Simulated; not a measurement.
# Au2Cs4S4, a composed functional: a self-consistent calculation at fixed positions

Program: an electronic-structure code (development build), plane waves with its own PAW datasets. The cell is a known structure type with other elements put in, then strained and with its atoms displaced. It was generated, and needn't be a real material.

## Input

Lengths are in Å, energies in eV and positions fractional. Keys for the starting density, mixing and convergence are left out.

```yaml
crystal:
  lattice:
    - [7.655293, -0.002525, -0.389941]
    - [-0.003186, 9.695401, -0.296738]
    - [-0.224448, -0.135331, 4.386735]
  atoms:
    - { symbol: Au, position: [0.498667, 0.481985, 0.01412] }
    - { symbol: Au, position: [0.003478, 0.003778, 0.999114] }
    - { symbol: Cs, position: [0.40327, 0.809432, 0.477464] }
    - { symbol: Cs, position: [0.607182, 0.175393, 0.494019] }
    - { symbol: Cs, position: [0.889037, 0.676454, 0.513386] }
    - { symbol: Cs, position: [0.099754, 0.329945, 0.47824] }
    - { symbol: S, position: [0.214295, 0.595049, 0.994445] }
    - { symbol: S, position: [0.782283, 0.392759, 0.05396] }
    - { symbol: S, position: [0.721307, 0.893437, 0.017183] }
    - { symbol: S, position: [0.268152, 0.093845, 0.98599] }
kpoints:
  mp_grid: { grid: [3, 2, 4], shift: [0.0, 0.0, 0.5] }
magnetization:
  spin_polarized: false
scf:
  occupations: { method: fermi_dirac }
  lower_state_search: "off"
hamiltonian:
  pseudopotentials: { kind: paw }
  xc: { exchange: b88, correlation: pbe }
basis:
  ecutwfc: 420
```

## Result

- Free energy: -52785.1239 eV per cell, -5278.5124 eV per atom (its zero depends on the PAW datasets)
- Energy extrapolated to zero smearing: -52784.9511 eV per cell
- Valence electrons: 98
- k-points at the start of the run: 12
- Spin: not polarised

Electrons near each atom are the smooth valence density's integral over a sphere (radii in Å: Au 1.40, Cs 1.40, S 1.32). The spheres may overlap, only waves up to 11 Å⁻¹ are summed, and the values aren't ionic charges.

| Atom | Electrons |
|---|---|
| Au 1 | 17.83 |
| Au 2 | 17.90 |
| Cs 3 | 6.72 |
| Cs 4 | 6.72 |
| Cs 5 | 6.72 |
| Cs 6 | 6.73 |
| S 7 | 5.23 |
| S 8 | 5.30 |
| S 9 | 5.23 |
| S 10 | 5.35 |

Long-wave Fourier components of the smooth valence density, as its integral over the cell times exp(-iG·r), in electrons:

| h k l | d, Å | Re | Im |
|---|---|---|---|
| 0 1 0 | 9.682 | -0.75 | -2.00 |
| 1 0 0 | 7.625 | 0.52 | 0.25 |
| 1 -1 0 | 6.006 | 21.2 | -0.45 |
| 1 1 0 | 5.975 | 21.1 | 0.84 |
| 0 2 0 | 4.841 | 22.3 | 2.75 |
| 0 0 1 | 4.364 | 25.7 | -3.75 |
| 1 -2 0 | 4.097 | 7.01 | 1.87 |
| 1 2 0 | 4.077 | -4.37 | -5.27 |
| 0 1 -1 | 4.073 | 1.87 | -4.08 |
| 1 0 -1 | 3.965 | -0.60 | -2.80 |
| 0 1 1 | 3.889 | -0.24 | -0.04 |
| 2 0 0 | 3.813 | 18.6 | -1.02 |
| 1 1 -1 | 3.740 | 32.4 | 2.55 |
| 1 0 1 | 3.631 | 1.70 | 0.42 |

This state isn't known to be the ground state.
